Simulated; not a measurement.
# AuF5Ir, PBE: a self-consistent calculation at fixed positions

Program: an electronic-structure code (development build), plane waves with its own PAW datasets. The cell is a known structure type with other elements put in, at an estimated volume. It was generated, and needn't be a real material.

## Input

Lengths are in Å, energies in eV and positions fractional. Keys for the starting density, mixing and convergence are left out.

```yaml
crystal:
  lattice:
    - [5.626824, 0.0, 0.0]
    - [0.032677, 5.060584, 0.0]
    - [-0.574473, -1.13559, 3.546383]
  atoms:
    - { symbol: Au, position: [0.0, 0.0, 0.0] }
    - { symbol: F, position: [0.1389, 0.2717, 0.8031] }
    - { symbol: F, position: [0.8611, 0.7283, 0.1969] }
    - { symbol: F, position: [0.5, 0.5, 0.5] }
    - { symbol: F, position: [0.686, 0.1416, 0.8871] }
    - { symbol: F, position: [0.314, 0.8584, 0.1129] }
    - { symbol: Ir, position: [0.5, 0.5, 0.0] }
kpoints:
  mp_grid: { grid: [3, 4, 5], shift: [0.5, 0.5, 0.0] }
magnetization:
  spin_polarized: false
scf:
  occupations: { method: fermi_dirac, width: 0.0316 }
  lower_state_search: "off"
hamiltonian:
  pseudopotentials: { kind: paw }
  xc: pbe
basis:
  ecutwfc: 420
```

## Result

- Free energy: -29118.1235 eV per cell, -4159.7319 eV per atom (its zero depends on the PAW datasets)
- Energy extrapolated to zero smearing: -29118.1130 eV per cell
- Valence electrons: 71
- k-points at the start of the run: 30
- Spin: not polarised

Electrons near each atom are the smooth valence density's integral over a sphere (radii in Å: Au 1.40, F 0.96, Ir 1.40). The spheres may overlap, only waves up to 11 Å⁻¹ are summed, and the values aren't ionic charges.

| Atom | Electrons |
|---|---|
| Au 1 | 18.24 |
| F 2 | 6.69 |
| F 3 | 6.69 |
| F 4 | 6.88 |
| F 5 | 6.75 |
| F 6 | 6.75 |
| Ir 7 | 16.14 |

Long-wave Fourier components of the smooth valence density, as its integral over the cell times exp(-iG·r), in electrons:

| h k l | d, Å | Re | Im |
|---|---|---|---|
| 1 0 0 | 5.556 | -1.22 | 0.00 |
| 0 1 0 | 4.819 | 1.92 | 0.00 |
| 1 -1 0 | 3.719 | 27.6 | 0.00 |
| 1 1 0 | 3.567 | 25.8 | 0.00 |
| 0 0 1 | 3.546 | 31.1 | 0.00 |
| 0 1 -1 | 3.393 | -4.02 | 0.00 |
| 1 0 -1 | 3.230 | 5.01 | 0.00 |
| 1 1 -1 | 3.066 | 18.0 | 0.00 |
| 1 0 1 | 2.796 | 7.25 | 0.00 |
| 2 0 0 | 2.778 | 16.3 | 0.00 |
| 1 -1 1 | 2.751 | 0.35 | 0.00 |
| 0 1 1 | 2.514 | 24.5 | 0.00 |
| 2 -1 0 | 2.452 | 7.62 | 0.00 |
| 1 -1 -1 | 2.415 | 15.7 | 0.00 |

This state isn't known to be the ground state.
